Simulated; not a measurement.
# GeMn3, PBE: a self-consistent calculation at fixed positions

Program: an electronic-structure code (development build), plane waves with its own PAW datasets. The cell is strained, with displaced atoms. It was generated, and needn't be a real material.

## Input

Lengths are in Å, energies in eV and positions fractional. Keys for the starting density, mixing and convergence are left out.

```yaml
crystal:
  lattice:
    - [3.782281, -0.007022, 0.004288]
    - [-0.007022, 3.792812, -0.009155]
    - [0.004288, -0.009155, 3.770212]
  atoms:
    - { symbol: Ge, position: [0.972502, 0.009119, 0.98457] }
    - { symbol: Mn, position: [0.01362, 0.454396, 0.470193] }
    - { symbol: Mn, position: [0.449853, 0.005345, 0.501329] }
    - { symbol: Mn, position: [0.513627, 0.543438, 0.008117] }
kpoints:
  mp_grid: { grid: [5, 5, 5], shift: [0.0, 0.5, 0.0] }
magnetization:
  spin_polarized: false
scf:
  occupations: { method: gaussian, width: 0.1128 }
  lower_state_search: "off"
hamiltonian:
  pseudopotentials: { kind: paw }
  xc: pbe
basis:
  ecutwfc: 420
```

## Result

- Free energy: -15990.1050 eV per cell, -3997.5262 eV per atom (its zero depends on the PAW datasets)
- Energy extrapolated to zero smearing: -15990.0732 eV per cell
- Valence electrons: 59
- k-points at the start of the run: 63
- Spin: not polarised

Electrons near each atom are the smooth valence density's integral over a sphere (radii in Å: Ge 1.40, Mn 1.40). The spheres may overlap, only waves up to 11 Å⁻¹ are summed, and the values aren't ionic charges.

| Atom | Electrons |
|---|---|
| Ge 1 | 13.24 |
| Mn 2 | 14.67 |
| Mn 3 | 14.68 |
| Mn 4 | 14.63 |

Long-wave Fourier components of the smooth valence density, as the integral over the cell of the density times exp(-iG·r), in electrons:

| h k l | d, Å | Re | Im |
|---|---|---|---|
| 0 1 0 | 3.793 | -0.06 | -1.18 |
| 1 0 0 | 3.782 | -0.53 | -1.79 |
| 0 0 1 | 3.770 | -0.80 | -1.66 |
| 1 -1 0 | 2.683 | 0.27 | 4.11 |
| 0 1 -1 | 2.680 | -0.49 | 1.97 |
| 1 1 0 | 2.673 | -0.71 | -7.02 |
| 1 0 1 | 2.673 | -1.22 | 5.70 |
| 0 1 1 | 2.667 | -1.17 | 8.30 |
| 1 0 -1 | 2.667 | -0.75 | 6.73 |
| 1 -1 1 | 2.191 | 31.1 | 4.85 |
| 1 1 -1 | 2.183 | 31.4 | 0.12 |
| 1 -1 -1 | 2.181 | 30.0 | 1.48 |
| 1 1 1 | 2.179 | 30.3 | 3.68 |
| 0 2 0 | 1.896 | 25.8 | -1.11 |

This state isn't known to be the ground state. Spin polarisation was switched off, and a magnetic state may lie much lower.
